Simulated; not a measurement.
# S7ErP2K, PBE: a self-consistent calculation at fixed positions

Program: an electronic-structure code (development build), plane waves with its own PAW datasets. The cell is a known structure type with other elements put in, at an estimated volume. It was generated, and needn't be a real material.

## Input

Lengths are in Å, energies in eV and positions fractional. Keys for the starting density, mixing and convergence are left out.

```yaml
crystal:
  lattice:
    - [4.353888, 4.873588, 0.0]
    - [4.353888, -4.873588, 0.0]
    - [0.967115, 0.0, -6.372189]
  atoms:
    - { symbol: S, position: [0.68501, 0.63181, 0.2895] }
    - { symbol: S, position: [0.36819, 0.31499, 0.7105] }
    - { symbol: S, position: [0.014, 0.986, 0.0] }
    - { symbol: S, position: [0.8589, 0.5259, 0.8233] }
    - { symbol: S, position: [0.4741, 0.1411, 0.1767] }
    - { symbol: S, position: [0.181, 0.5426, 0.2334] }
    - { symbol: S, position: [0.4574, 0.819, 0.7666] }
    - { symbol: Er, position: [0.5, 0.5, 0.0] }
    - { symbol: P, position: [0.94832, 0.65352, 0.0836] }
    - { symbol: P, position: [0.34648, 0.05168, 0.9164] }
    - { symbol: K, position: [0.893, 0.107, 0.5] }
kpoints:
  mp_grid: { grid: [3, 3, 3], shift: [0.5, 0.5, 0.0] }
magnetization:
  spin_polarized: false
scf:
  occupations: { method: gaussian, width: 0.2249 }
  lower_state_search: "off"
hamiltonian:
  pseudopotentials: { kind: paw }
  xc: pbe
total_charge: -2
basis:
  ecutwfc: 420
```

## Result

- Free energy: -21444.1248 eV per cell, -1949.4659 eV per atom (its zero depends on the PAW datasets)
- Energy extrapolated to zero smearing: -21443.9017 eV per cell
- Valence electrons: 85
- k-points at the start of the run: 10
- Spin: not polarised

Electrons near each atom are the smooth valence density's integral over a sphere (radii in Å: S 1.32, Er 1.40, P 1.39, K 1.40). The spheres may overlap, only waves up to 11 Å⁻¹ are summed, and the values aren't ionic charges.

| Atom | Electrons |
|---|---|
| S 1 | 5.58 |
| S 2 | 5.58 |
| S 3 | 5.55 |
| S 4 | 5.59 |
| S 5 | 5.59 |
| S 6 | 5.60 |
| S 7 | 5.60 |
| Er 8 | 20.64 |
| P 9 | 5.56 |
| P 10 | 5.56 |
| K 11 | 7.81 |

Long-wave Fourier components of the smooth valence density, as its integral over the cell times exp(-iG·r), in electrons:

| h k l | d, Å | Re | Im |
|---|---|---|---|
| 0 1 0 | 6.453 | -17.4 | -0.35 |
| 1 0 0 | 6.453 | -17.4 | 0.35 |
| 0 0 1 | 6.372 | 27.0 | 0.00 |
| 1 -1 0 | 4.874 | 20.6 | -4.20 |
| 0 1 1 | 4.813 | -15.6 | 8.78 |
| 1 0 1 | 4.813 | -15.6 | -8.78 |
| 1 1 0 | 4.305 | 12.4 | 0.00 |
| 0 1 -1 | 4.299 | -19.6 | 2.11 |
| 1 0 -1 | 4.299 | -19.6 | -2.11 |
| 1 -1 1 | 3.871 | 14.1 | -12.4 |
| 1 -1 -1 | 3.871 | 14.1 | -12.4 |
| 1 1 1 | 3.845 | 15.7 | 0.00 |
| 1 1 -1 | 3.342 | 3.54 | 0.00 |
| 0 2 0 | 3.226 | 20.8 | -11.5 |

This state isn't known to be the ground state.
